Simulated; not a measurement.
# Cd6Pr2C6, revPBE: a self-consistent calculation at fixed positions

Program: an electronic-structure code (development build), plane waves with its own PAW datasets. The cell is a known structure type with other elements put in, at an estimated volume. It was generated, and needn't be a real material.

## Input

Lengths are in Å, energies in eV and positions fractional. Keys for the starting density, mixing and convergence are left out.

```yaml
crystal:
  lattice:
    - [3.953752, 0.0, 0.0]
    - [-1.976876, 3.424051, 0.0]
    - [0.0, 0.0, 19.371994]
  atoms:
    - { symbol: Cd, position: [0.3333, 0.6667, 0.12724] }
    - { symbol: Cd, position: [0.6666, 0.3333, 0.62724] }
    - { symbol: Cd, position: [0.3333, 0.6667, 0.37276] }
    - { symbol: Cd, position: [0.6667, 0.3334, 0.87276] }
    - { symbol: Pr, position: [0.0, 0.0, 0.0] }
    - { symbol: Pr, position: [0.0, 0.0, 0.5] }
    - { symbol: C, position: [0.3333, 0.6667, 0.57775] }
    - { symbol: C, position: [0.6666, 0.3333, 0.07775] }
    - { symbol: C, position: [0.3333, 0.6667, 0.92225] }
    - { symbol: C, position: [0.6667, 0.3334, 0.42225] }
    - { symbol: Cd, position: [0.3333, 0.6667, 0.75] }
    - { symbol: Cd, position: [0.6666, 0.3333, 0.25] }
    - { symbol: C, position: [0.3333, 0.6667, 0.25] }
    - { symbol: C, position: [0.6666, 0.3333, 0.75] }
kpoints:
  mp_grid: { grid: [5, 5, 1], shift: [0.0, 0.0, 0.0] }
magnetization:
  spin_polarized: false
scf:
  occupations: { method: fermi_dirac, width: 0.0221 }
  lower_state_search: "off"
hamiltonian:
  pseudopotentials: { kind: paw }
  xc: revpbe
basis:
  ecutwfc: 420
```

## Result

- Free energy: -64942.8545 eV per cell, -4638.7753 eV per atom (its zero depends on the PAW datasets)
- Energy extrapolated to zero smearing: -64942.8408 eV per cell
- Valence electrons: 170
- k-points at the start of the run: 13
- Spin: not polarised

Electrons near each atom are the smooth valence density's integral over a sphere (radii in Å: Cd 1.40, Pr 1.40, C 1.06). The spheres may overlap, only waves up to 11 Å⁻¹ are summed, and the values aren't ionic charges.

| Atom | Electrons |
|---|---|
| Cd 1 | 18.75 |
| Cd 2 | 18.75 |
| Cd 3 | 18.75 |
| Cd 4 | 18.75 |
| Pr 5 | 10.35 |
| Pr 6 | 10.35 |
| C 7 | 3.39 |
| C 8 | 3.39 |
| C 9 | 3.39 |
| C 10 | 3.39 |
| Cd 11 | 18.81 |
| Cd 12 | 18.81 |
| C 13 | 3.47 |
| C 14 | 3.47 |

Long-wave Fourier components of the smooth valence density, as its integral over the cell times exp(-iG·r), in electrons:

| h k l | d, Å | Re | Im |
|---|---|---|---|
| 0 0 2 | 9.686 | -15.9 | 0.00 |
| 0 0 4 | 4.843 | -13.8 | 0.00 |
| 0 1 0 | 3.424 | -38.6 | 0.01 |
| 1 0 0 | 3.424 | -38.7 | -0.01 |
| 1 -1 0 | 3.424 | -38.7 | -0.02 |
| 0 1 1 | 3.372 | 11.2 | 0.00 |
| 0 1 -1 | 3.372 | -11.2 | 0.01 |
| 1 0 1 | 3.372 | -11.2 | 0.00 |
| 1 0 -1 | 3.372 | 11.2 | 0.00 |
| 1 -1 1 | 3.372 | 11.2 | 0.00 |
| 1 -1 -1 | 3.372 | -11.2 | 0.00 |
| 0 0 6 | 3.229 | -26.2 | 0.00 |
| 0 1 2 | 3.228 | 26.7 | -0.01 |
| 0 1 -2 | 3.228 | 26.7 | 0.01 |

This state isn't known to be the ground state.
